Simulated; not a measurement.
# TeLi2, BLYP with spin-orbit coupling: a self-consistent calculation at fixed positions

Program: an electronic-structure code (development build), plane waves with its own PAW datasets. The cell is a known structure type with other elements put in, at an estimated volume. It was generated, and needn't be a real material.

## Input

Lengths are in Å, energies in eV and positions fractional. Keys for the starting density, mixing and convergence are left out.

```yaml
crystal:
  lattice:
    - [0.0, 3.132893, 3.132893]
    - [3.132893, 0.0, 3.132893]
    - [3.132893, 3.132893, 0.0]
  atoms:
    - { symbol: Te, position: [0.0, 0.0, 0.0] }
    - { symbol: Li, position: [0.25, 0.25, 0.25] }
    - { symbol: Li, position: [0.75, 0.75, 0.75] }
kpoints:
  mp_grid: { grid: [5, 5, 5], shift: [0.0, 0.0, 0.0] }
magnetization:
  noncollinear: true
  spin_orbit: true
scf:
  occupations: { method: fermi_dirac, width: 0.0185 }
hamiltonian:
  pseudopotentials: { kind: paw_fr }
  xc: blyp
basis:
  ecutwfc: 420
```

## Result

- Free energy: -7413.2226 eV per cell, -2471.0742 eV per atom (its zero depends on the PAW datasets)
- Energy extrapolated to zero smearing: -7413.2226 eV per cell
- Valence electrons: 22
- k-points at the start of the run: 10
- Spin: spinor wavefunctions, with every site's spin moment under 0.01 μB

Electrons near each atom are the smooth valence density's integral over a sphere (radii in Å: Te 1.40, Li 1.40). The spheres may overlap, only waves up to 11 Å⁻¹ are summed, and the values aren't ionic charges.

| Atom | Electrons |
|---|---|
| Te 1 | 14.35 |
| Li 2 | 2.80 |
| Li 3 | 2.80 |

Long-wave Fourier components of the smooth valence density, as its integral over the cell times exp(-iG·r), in electrons:

| h k l | d, Å | Re | Im |
|---|---|---|---|
| 0 1 0 | 3.618 | 11.0 | 0.00 |
| 1 0 0 | 3.618 | 11.0 | 0.00 |
| 0 0 1 | 3.618 | 11.0 | 0.00 |
| 1 1 1 | 3.618 | 11.0 | 0.00 |
| 0 1 1 | 3.133 | 6.04 | 0.00 |
| 1 0 1 | 3.133 | 6.04 | 0.00 |
| 1 1 0 | 3.133 | 6.04 | 0.00 |
| 1 -1 0 | 2.215 | 9.93 | 0.00 |
| 0 1 -1 | 2.215 | 9.93 | 0.00 |
| 1 0 -1 | 2.215 | 9.93 | 0.00 |
| 1 2 1 | 2.215 | 9.93 | 0.00 |
| 2 1 1 | 2.215 | 9.93 | 0.00 |
| 1 1 2 | 2.215 | 9.93 | 0.00 |
| 1 -1 1 | 1.889 | 5.44 | 0.00 |

This state isn't known to be the ground state.
